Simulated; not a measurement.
# CuC2N2S2, r2SCAN +U: a self-consistent calculation at fixed positions

Program: an electronic-structure code (development build), plane waves with its own PAW datasets. The cell is strained, with displaced atoms. It was generated, and needn't be a real material.

## Input

Lengths are in Å, energies in eV and positions fractional. Keys for the starting density, mixing and convergence are left out.

```yaml
crystal:
  lattice:
    - [3.844411, 0.016414, -0.016568]
    - [1.651923, 5.245651, 0.056524]
    - [0.491213, 1.191049, 6.19684]
  atoms:
    - { symbol: Cu, position: [0.006678, 0.99316, 0.000335] }
    - { symbol: C, position: [0.210618, 0.512839, 0.782944] }
    - { symbol: C, position: [0.769736, 0.491057, 0.215713] }
    - { symbol: "N", position: [0.833733, 0.294688, 0.152802] }
    - { symbol: "N", position: [0.173049, 0.710191, 0.841399] }
    - { symbol: S, position: [0.321334, 0.229255, 0.720721] }
    - { symbol: S, position: [0.678188, 0.779887, 0.285102] }
kpoints:
  mp_grid: { grid: [5, 4, 3], shift: [0.5, 0.5, 0.0] }
magnetization:
  spin_polarized: true
scf:
  occupations: { method: fermi_dirac }
hamiltonian:
  pseudopotentials: { kind: paw }
  xc: r2scan
  hubbard:
    projectors: all-electron-ortho-atomic
    sites: [{ species: Cu, l: d, u_eff: 4.09 }]
basis:
  ecutwfc: 500
```

## Result

- Free energy: -9713.2786 eV per cell, -1387.6112 eV per atom (its zero depends on the PAW datasets)
- Energy extrapolated to zero smearing: -9713.2759 eV per cell
- Valence electrons: 49
- k-points at the start of the run: 30
- Spin: collinear
- Total spin moment of the cell: about 1.0 μB

Electrons near each atom are the smooth valence density's integral over a sphere (radii in Å: Cu 1.40, C 1.06, N 1.02, S 1.32). The spheres may overlap, only waves up to 11 Å⁻¹ are summed, and the values aren't ionic charges. The spin moments are the program's own, from other spheres that don't overlap.

| Atom | Electrons | Spin moment, μB |
|---|---|---|
| Cu 1 | 18.54 | 0.56 |
| C 2 | 4.81 | -0.01 |
| C 3 | 4.75 | -0.01 |
| N 4 | 5.32 | 0.05 |
| N 5 | 5.33 | 0.05 |
| S 6 | 5.70 | 0.04 |
| S 7 | 5.59 | 0.05 |

Eigenvalues of the Hubbard occupation matrices (spin up; spin down):

- Cu 1 3d: 0.98 0.99 0.99 0.99 1.00; 0.49 0.99 0.99 0.99 1.00

Long-wave Fourier components of the smooth valence density, as the integral over the cell of the density times exp(-iG·r), in electrons:

| h k l | d, Å | Re | Im |
|---|---|---|---|
| 0 0 1 | 6.184 | 22.1 | 0.10 |
| 0 1 0 | 5.133 | 9.74 | 0.81 |
| 0 1 1 | 4.407 | 14.5 | 0.30 |
| 1 0 0 | 3.662 | 17.4 | -0.70 |
| 0 1 -1 | 3.610 | 13.1 | 0.62 |
| 1 1 0 | 3.513 | 14.0 | -0.04 |
| 1 1 1 | 3.268 | 8.40 | -0.20 |
| 1 0 1 | 3.165 | 31.6 | -0.46 |
| 1 0 -1 | 3.137 | 2.89 | -0.78 |
| 0 0 2 | 3.092 | 3.03 | -0.01 |
| 0 1 2 | 2.920 | 10.2 | 0.59 |
| 1 1 -1 | 2.879 | 26.8 | -0.14 |
| 1 -1 0 | 2.635 | 10.1 | -1.10 |
| 0 2 0 | 2.566 | 8.07 | 1.46 |

This state isn't known to be the ground state.
